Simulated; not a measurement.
# K2Cu2S7F4, r2SCAN: a self-consistent calculation at fixed positions

Program: an electronic-structure code (development build), plane waves with its own PAW datasets. The cell is a crystal's, with a point defect. It was generated, and needn't be a real material.

## Input

Lengths are in Å, energies in eV and positions fractional. Keys for the starting density, mixing and convergence are left out.

```yaml
crystal:
  lattice:
    - [3.689713, -0.036871, -0.13944]
    - [1.907277, -6.009394, 0.034803]
    - [0.48331, 0.213997, -12.45208]
  atoms:
    - { symbol: K, position: [0.103529, 0.806009, 0.739715] }
    - { symbol: K, position: [0.856748, 0.21301, 0.23818] }
    - { symbol: Cu, position: [0.76959, 0.326171, 0.776934] }
    - { symbol: Cu, position: [0.190763, 0.676124, 0.261538] }
    - { symbol: S, position: [0.279358, 0.48348, 0.393214] }
    - { symbol: S, position: [0.64272, 0.557574, 0.882665] }
    - { symbol: S, position: [0.670498, 0.578151, 0.60918] }
    - { symbol: F, position: [0.338179, 0.303359, 0.964586] }
    - { symbol: F, position: [0.608602, 0.75444, 0.451281] }
    - { symbol: F, position: [0.63421, 0.705976, 0.0696] }
    - { symbol: F, position: [0.328608, 0.297791, 0.573468] }
    - { symbol: S, position: [0.49205, 0.102559, 0.744431] }
    - { symbol: S, position: [0.593089, 0.834831, 0.256251] }
    - { symbol: S, position: [0.008804, 0.959247, 0.000756] }
    - { symbol: S, position: [0.971026, 0.075347, 0.508544] }
kpoints:
  mp_grid: { grid: [5, 3, 2], shift: [0.0, 0.5, 0.5] }
magnetization:
  spin_polarized: false
scf:
  occupations: { method: gaussian, width: 0.0118 }
  lower_state_search: "off"
hamiltonian:
  pseudopotentials: { kind: paw }
  xc: r2scan
basis:
  ecutwfc: 500
```

## Result

- Free energy: -25910.3933 eV per cell, -1727.3596 eV per atom (its zero depends on the PAW datasets)
- Energy extrapolated to zero smearing: -25910.3918 eV per cell
- Valence electrons: 126
- k-points at the start of the run: 15
- Spin: not polarised

Electrons near each atom are the smooth valence density's integral over a sphere (radii in Å: K 1.40, Cu 1.40, S 1.32, F 0.96). The spheres may overlap, only waves up to 11 Å⁻¹ are summed, and the values aren't ionic charges.

| Atom | Electrons |
|---|---|
| K 1 | 8.18 |
| K 2 | 7.91 |
| Cu 3 | 19.27 |
| Cu 4 | 19.27 |
| S 5 | 5.20 |
| S 6 | 5.38 |
| S 7 | 4.94 |
| F 8 | 6.53 |
| F 9 | 6.56 |
| F 10 | 6.55 |
| F 11 | 6.54 |
| S 12 | 5.39 |
| S 13 | 5.46 |
| S 14 | 4.68 |
| S 15 | 4.69 |

Long-wave Fourier components of the smooth valence density, as its integral over the cell times exp(-iG·r), in electrons:

| h k l | d, Å | Re | Im |
|---|---|---|---|
| 0 0 1 | 12.419 | -2.95 | 3.61 |
| 0 0 2 | 6.210 | -26.8 | 6.97 |
| 0 1 0 | 5.987 | -15.7 | 4.10 |
| 0 1 -1 | 5.470 | -28.8 | -1.66 |
| 0 1 1 | 5.319 | 30.1 | -3.57 |
| 0 1 -2 | 4.389 | 5.04 | 4.67 |
| 0 1 2 | 4.235 | 8.52 | -8.64 |
| 0 0 3 | 4.140 | -0.68 | 3.96 |
| 1 1 0 | 3.541 | 20.2 | -0.05 |
| 1 0 0 | 3.496 | -2.37 | 3.93 |
| 1 1 1 | 3.463 | 14.0 | -0.45 |
| 0 1 -3 | 3.463 | 2.83 | 13.6 |
| 1 0 1 | 3.442 | -17.9 | 1.72 |
| 1 1 -1 | 3.349 | -7.94 | -5.49 |

This state isn't known to be the ground state.
